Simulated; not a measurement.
# NdCu3, PBE0: a self-consistent calculation at fixed positions

Program: an electronic-structure code (development build), plane waves with its own PAW datasets. The cell is a known structure type with other elements put in, at an estimated volume. It was generated, and needn't be a real material.

## Input

Lengths are in Å, energies in eV and positions fractional. Keys for the starting density, mixing and convergence are left out.

```yaml
crystal:
  lattice:
    - [4.06989614, 0.0, 0.0]
    - [0.0, 4.06989614, 0.0]
    - [0.0, 0.0, 4.06989614]
  atoms:
    - { symbol: Nd, position: [0.0, 0.0, 0.0], spin: 3.0 }
    - { symbol: Cu, position: [0.0, 0.5, 0.5], spin: 1.0 }
    - { symbol: Cu, position: [0.5, 0.0, 0.5], spin: 1.0 }
    - { symbol: Cu, position: [0.5, 0.5, 0.0], spin: 1.0 }
kpoints:
  mp_grid: { grid: [5, 5, 5], shift: [0, 0, 0] }
magnetization:
  spin_polarized: true
scf:
  occupations: { method: fermi_dirac }
hamiltonian:
  pseudopotentials: { kind: paw }
  xc: pbe0
basis:
  ecutwfc: 420
```

## Result

- Free energy: -27204.1963 eV per cell, -6801.0491 eV per atom (its zero depends on the PAW datasets)
- Energy extrapolated to zero smearing: -27204.1852 eV per cell
- Valence electrons: 71
- k-points at the start of the run: 10
- Spin: collinear
- Total spin moment of the cell: about 3.5 μB

Electrons near each atom are the smooth valence density's integral over a sphere (radii in Å: Nd 1.40, Cu 1.40). The spheres may overlap, only waves up to 11 Å⁻¹ are summed, and the values aren't ionic charges. The spin moments are the program's own, from other spheres that don't overlap.

| Atom | Electrons | Spin moment, μB |
|---|---|---|
| Nd 1 | 11.40 | 3.06 |
| Cu 2 | 18.38 | 0.06 |
| Cu 3 | 18.38 | 0.06 |
| Cu 4 | 18.38 | 0.06 |

Long-wave Fourier components of the smooth valence density, as its integral over the cell times exp(-iG·r), in electrons:

| h k l | d, Å | Re | Im |
|---|---|---|---|
| 0 0 1 | 4.070 | -7.51 | 0.00 |
| 0 1 0 | 4.070 | -7.51 | 0.00 |
| 1 0 0 | 4.070 | -7.51 | 0.00 |
| 0 1 1 | 2.878 | -8.18 | 0.00 |
| 0 1 -1 | 2.878 | -8.18 | 0.00 |
| 1 0 1 | 2.878 | -8.18 | 0.00 |
| 1 0 -1 | 2.878 | -8.18 | 0.00 |
| 1 1 0 | 2.878 | -8.18 | 0.00 |
| 1 -1 0 | 2.878 | -8.18 | 0.00 |
| 1 1 1 | 2.350 | 42.8 | 0.00 |
| 1 1 -1 | 2.350 | 42.8 | 0.00 |
| 1 -1 1 | 2.350 | 42.8 | 0.00 |
| 1 -1 -1 | 2.350 | 42.8 | 0.00 |
| 0 0 2 | 2.035 | 38.0 | 0.00 |

This state isn't known to be the ground state. A hybrid can settle in a wrong state on a partly filled d or f shell, so these values are doubtful.
